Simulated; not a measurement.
# Ag8Rb2Nd4Cu2, PBE: a self-consistent calculation at fixed positions

Program: an electronic-structure code (development build), plane waves with its own PAW datasets. The cell is a known structure type with other elements put in, at an estimated volume. It was generated, and needn't be a real material.

## Input

Lengths are in Å, energies in eV and positions fractional. Keys for the starting density, mixing and convergence are left out.

```yaml
crystal:
  lattice:
    - [4.061478, 0.0, 0.0]
    - [2.030739, -6.951801, 0.0]
    - [0.0, 0.0, -13.913566]
  atoms:
    - { symbol: Ag, position: [0.0, 0.0, 0.0] }
    - { symbol: Ag, position: [0.0, 0.0, 0.5] }
    - { symbol: Rb, position: [0.10667, 0.78666, 0.75] }
    - { symbol: Rb, position: [0.89333, 0.21334, 0.25] }
    - { symbol: Nd, position: [0.3658, 0.2684, 0.93859] }
    - { symbol: Nd, position: [0.6342, 0.7316, 0.43859] }
    - { symbol: Nd, position: [0.6342, 0.7316, 0.06141] }
    - { symbol: Nd, position: [0.3658, 0.2684, 0.56141] }
    - { symbol: Ag, position: [0.26115, 0.4777, 0.38859] }
    - { symbol: Ag, position: [0.73885, 0.5223, 0.88859] }
    - { symbol: Ag, position: [0.73885, 0.5223, 0.61141] }
    - { symbol: Ag, position: [0.26115, 0.4777, 0.11141] }
    - { symbol: Ag, position: [0.4255, 0.149, 0.75] }
    - { symbol: Ag, position: [0.5745, 0.851, 0.25] }
    - { symbol: Cu, position: [0.83517, 0.32966, 0.75] }
    - { symbol: Cu, position: [0.16483, 0.67034, 0.25] }
kpoints:
  mp_grid: { grid: [5, 3, 2], shift: [0.5, 0.5, 0.5] }
magnetization:
  spin_polarized: false
scf:
  occupations: { method: gaussian, width: 0.0246 }
  lower_state_search: "off"
hamiltonian:
  pseudopotentials: { kind: paw }
  xc: pbe
basis:
  ecutwfc: 420
```

## Result

- Free energy: -109817.8879 eV per cell, -6863.6180 eV per atom (its zero depends on the PAW datasets)
- Energy extrapolated to zero smearing: -109817.8689 eV per cell
- Valence electrons: 264
- k-points at the start of the run: 8
- Spin: not polarised

Electrons near each atom are the smooth valence density's integral over a sphere (radii in Å: Ag 1.40, Rb 1.40, Nd 1.40, Cu 1.40). The spheres may overlap, only waves up to 11 Å⁻¹ are summed, and the values aren't ionic charges.

| Atom | Electrons |
|---|---|
| Ag 1 | 18.17 |
| Ag 2 | 18.17 |
| Rb 3 | 7.51 |
| Rb 4 | 7.51 |
| Nd 5 | 11.68 |
| Nd 6 | 11.68 |
| Nd 7 | 11.68 |
| Nd 8 | 11.68 |
| Ag 9 | 18.29 |
| Ag 10 | 18.29 |
| Ag 11 | 18.29 |
| Ag 12 | 18.29 |
| Ag 13 | 18.29 |
| Ag 14 | 18.29 |
| Cu 15 | 18.91 |
| Cu 16 | 18.91 |

Long-wave Fourier components of the smooth valence density, as its integral over the cell times exp(-iG·r), in electrons:

| h k l | d, Å | Re | Im |
|---|---|---|---|
| 0 0 2 | 6.957 | -5.17 | 0.00 |
| 0 1 0 | 6.952 | -32.8 | 0.00 |
| 0 1 1 | 6.219 | 55.5 | 0.00 |
| 0 1 -1 | 6.219 | -55.5 | 0.00 |
| 0 1 2 | 4.917 | 12.3 | 0.00 |
| 0 1 -2 | 4.917 | 12.3 | 0.00 |
| 1 0 0 | 3.898 | 1.46 | 0.00 |
| 1 1 0 | 3.898 | 1.44 | 0.00 |
| 0 1 3 | 3.858 | -17.4 | 0.00 |
| 0 1 -3 | 3.858 | 17.4 | 0.00 |
| 1 0 1 | 3.754 | -35.5 | 0.00 |
| 1 0 -1 | 3.754 | 35.5 | 0.00 |
| 1 1 1 | 3.754 | 35.5 | 0.00 |
| 1 1 -1 | 3.754 | -35.5 | 0.00 |

This state isn't known to be the ground state.
